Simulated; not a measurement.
# Ho2, revPBE: a self-consistent calculation at fixed positions

Program: an electronic-structure code (development build), plane waves with its own PAW datasets. The system is an isolated atom, molecule or cluster in a periodic box.

## Input

Lengths are in Å, energies in eV and positions fractional. Keys for the starting density, mixing and convergence are left out.

```yaml
crystal:
  lattice:
    - [13.835749, 0.0, 0.0]
    - [0.0, 12.519697, 0.0]
    - [0.0, 0.0, 11.849855]
  atoms:
    - { symbol: Ho, position: [0.860877, 0.559599, 0.940725] }
    - { symbol: Ho, position: [0.003989, 0.418725, 0.208212] }
kpoints:
  mp_grid: { grid: [1, 1, 1], shift: [0.0, 0.0, 0.0] }
magnetization:
  spin_polarized: false
scf:
  occupations: { method: gaussian, width: 0.0963 }
  lower_state_search: "off"
hamiltonian:
  pseudopotentials: { kind: paw }
  xc: revpbe
basis:
  ecutwfc: 420
```

## Result

- Free energy: -22646.2880 eV per cell, -11323.1440 eV per atom (its zero depends on the PAW datasets)
- Energy extrapolated to zero smearing: -22646.0852 eV per cell
- Valence electrons: 42
- k-points at the start of the run: 1
- Spin: not polarised

Electrons near each atom are the smooth valence density's integral over a sphere (radii in Å: Ho 1.40). The spheres may overlap, only waves up to 11 Å⁻¹ are summed, and the values aren't ionic charges.

| Atom | Electrons |
|---|---|
| Ho 1 | 18.83 |
| Ho 2 | 18.83 |

Long-wave Fourier components of the smooth valence density, as its integral over the cell times exp(-iG·r), in electrons:

| h k l | d, Å | Re | Im |
|---|---|---|---|
| 1 0 0 | 13.836 | 33.4 | 15.1 |
| 0 1 0 | 12.520 | -36.5 | -2.49 |
| 0 0 1 | 11.850 | 24.0 | -12.1 |
| 1 1 0 | 9.283 | -34.7 | -18.6 |
| 1 -1 0 | 9.283 | -23.1 | -8.61 |
| 1 0 1 | 9.000 | 10.8 | -0.47 |
| 1 0 -1 | 9.000 | 22.8 | 28.2 |
| 0 1 1 | 8.606 | -33.1 | 14.0 |
| 0 1 -1 | 8.606 | -9.51 | -5.65 |
| 1 1 1 | 7.308 | -25.2 | -0.62 |
| 1 1 -1 | 7.308 | -14.7 | -20.9 |
| 1 -1 1 | 7.308 | 6.06 | -0.68 |
| 1 -1 -1 | 7.308 | -25.8 | -27.9 |
| 2 0 0 | 6.918 | 15.5 | 17.6 |

This state isn't known to be the ground state.
